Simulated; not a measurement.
# Te8K2Er2, r2SCAN: a self-consistent calculation at fixed positions

Program: an electronic-structure code (development build), plane waves with its own PAW datasets. The cell is a known structure type with other elements put in, then strained and with its atoms displaced. It was generated, and needn't be a real material.

## Input

Lengths are in Å, energies in eV and positions fractional. Keys for the starting density, mixing and convergence are left out.

```yaml
crystal:
  lattice:
    - [6.537474, 0.228913, -0.033761]
    - [0.228913, 7.060166, 0.134834]
    - [-0.044303, 0.176935, 8.776043]
  atoms:
    - { symbol: Te, position: [0.622639, 0.098682, 0.299123] }
    - { symbol: Te, position: [0.383231, 0.615794, 0.298693] }
    - { symbol: Te, position: [0.876992, 0.381223, 0.290601] }
    - { symbol: Te, position: [0.117207, 0.892906, 0.310733] }
    - { symbol: Te, position: [0.601362, 0.4025, 0.707163] }
    - { symbol: Te, position: [0.390593, 0.898927, 0.703876] }
    - { symbol: Te, position: [0.89432, 0.088297, 0.713773] }
    - { symbol: Te, position: [0.121965, 0.614238, 0.701269] }
    - { symbol: K, position: [0.238763, 0.256504, 0.992025] }
    - { symbol: K, position: [0.753253, 0.75096, 0.000673] }
    - { symbol: Er, position: [0.265035, 0.254787, 0.504475] }
    - { symbol: Er, position: [0.750431, 0.753195, 0.49794] }
kpoints:
  mp_grid: { grid: [3, 3, 2], shift: [0.0, 0.5, 0.0] }
magnetization:
  spin_polarized: false
scf:
  occupations: { method: fermi_dirac }
  lower_state_search: standard
hamiltonian:
  pseudopotentials: { kind: paw }
  xc: r2scan
basis:
  ecutwfc: 500
```

## Result

- Free energy: -83248.3527 eV per cell, -6937.3627 eV per atom (its zero depends on the PAW datasets)
- Energy extrapolated to zero smearing: -83247.9475 eV per cell
- Valence electrons: 190
- k-points at the start of the run: 10
- Spin: not polarised

Electrons near each atom are the smooth valence density's integral over a sphere (radii in Å: Te 1.40, K 1.40, Er 1.40). The spheres may overlap, only waves up to 11 Å⁻¹ are summed, and the values aren't ionic charges.

| Atom | Electrons |
|---|---|
| Te 1 | 14.19 |
| Te 2 | 14.24 |
| Te 3 | 14.16 |
| Te 4 | 14.23 |
| Te 5 | 14.12 |
| Te 6 | 14.16 |
| Te 7 | 14.10 |
| Te 8 | 14.15 |
| K 9 | 7.81 |
| K 10 | 7.82 |
| Er 11 | 19.90 |
| Er 12 | 19.92 |

Long-wave Fourier components of the smooth valence density, as its integral over the cell times exp(-iG·r), in electrons:

| h k l | d, Å | Re | Im |
|---|---|---|---|
| 0 0 1 | 8.771 | -59.2 | 1.41 |
| 0 1 0 | 7.044 | 2.38 | 2.53 |
| 1 0 0 | 6.526 | -2.11 | -0.75 |
| 0 1 1 | 5.602 | -2.00 | -2.27 |
| 0 1 -1 | 5.388 | -0.97 | -2.54 |
| 1 0 -1 | 5.267 | -0.70 | 2.69 |
| 1 0 1 | 5.206 | 6.03 | 1.30 |
| 1 1 0 | 4.957 | -6.19 | 3.18 |
| 1 -1 0 | 4.633 | 11.1 | 1.27 |
| 0 0 2 | 4.385 | -32.5 | 3.21 |
| 1 1 1 | 4.351 | 7.48 | -4.54 |
| 1 1 -1 | 4.281 | 12.1 | -2.29 |
| 1 -1 -1 | 4.157 | -13.1 | -2.84 |
| 1 -1 1 | 4.039 | -9.44 | 7.28 |

This state isn't known to be the ground state.
